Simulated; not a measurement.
# Sr2RuO4, PBE: a self-consistent calculation at fixed positions

Program: an electronic-structure code (development build), plane waves with its own PAW datasets. The cell is a known structure type with other elements put in, then strained and with its atoms displaced. It was generated, and needn't be a real material.

## Input

Lengths are in Å, energies in eV and positions fractional. Keys for the starting density, mixing and convergence are left out.

```yaml
crystal:
  lattice:
    - [-0.090564, 3.884228, -0.104336]
    - [3.831723, -0.090564, -0.017013]
    - [1.898629, 2.068852, -6.522583]
  atoms:
    - { symbol: Sr, position: [0.163004, 0.139465, 0.70116] }
    - { symbol: Sr, position: [0.849201, 0.811322, 0.295115] }
    - { symbol: Ru, position: [0.4971, 0.518427, 0.990407] }
    - { symbol: O, position: [0.520794, 0.012123, 0.983893] }
    - { symbol: O, position: [0.993709, 0.530511, 0.98672] }
    - { symbol: O, position: [0.345958, 0.38438, 0.314829] }
    - { symbol: O, position: [0.663293, 0.65837, 0.671547] }
kpoints:
  mp_grid: { grid: [5, 5, 3], shift: [0.5, 0.5, 0.0] }
magnetization:
  spin_polarized: false
scf:
  occupations: { method: fermi_dirac }
  lower_state_search: "off"
hamiltonian:
  pseudopotentials: { kind: paw }
  xc: pbe
basis:
  ecutwfc: 420
```

## Result

- Free energy: -15241.3713 eV per cell, -2177.3388 eV per atom (its zero depends on the PAW datasets)
- Energy extrapolated to zero smearing: -15241.3104 eV per cell
- Valence electrons: 60
- k-points at the start of the run: 38
- Spin: not polarised

Electrons near each atom are the smooth valence density's integral over a sphere (radii in Å: Sr 1.40, Ru 1.40, O 0.95). The spheres may overlap, only waves up to 11 Å⁻¹ are summed, and the values aren't ionic charges.

| Atom | Electrons |
|---|---|
| Sr 1 | 8.11 |
| Sr 2 | 8.12 |
| Ru 3 | 15.92 |
| O 4 | 5.78 |
| O 5 | 5.76 |
| O 6 | 5.64 |
| O 7 | 5.64 |

Long-wave Fourier components of the smooth valence density, as its integral over the cell times exp(-iG·r), in electrons:

| h k l | d, Å | Re | Im |
|---|---|---|---|
| 0 0 1 | 6.455 | 15.6 | 1.63 |
| 1 0 1 | 3.769 | -9.06 | -0.39 |
| 0 1 1 | 3.681 | -7.41 | 2.95 |
| 0 1 0 | 3.660 | -11.6 | 3.65 |
| 1 0 0 | 3.659 | -10.1 | 0.54 |
| 0 0 2 | 3.227 | 4.81 | 2.22 |
| 1 0 2 | 2.961 | -8.81 | -0.06 |
| 0 1 2 | 2.876 | -8.21 | -1.23 |
| 0 1 -1 | 2.845 | -8.81 | -0.72 |
| 1 0 -1 | 2.806 | -8.36 | 0.96 |
| 1 -1 0 | 2.791 | 17.3 | -0.29 |
| 1 1 1 | 2.662 | 16.2 | 0.43 |
| 1 -1 1 | 2.591 | -4.84 | 0.22 |
| 1 -1 -1 | 2.533 | -6.06 | 0.72 |

This state isn't known to be the ground state.
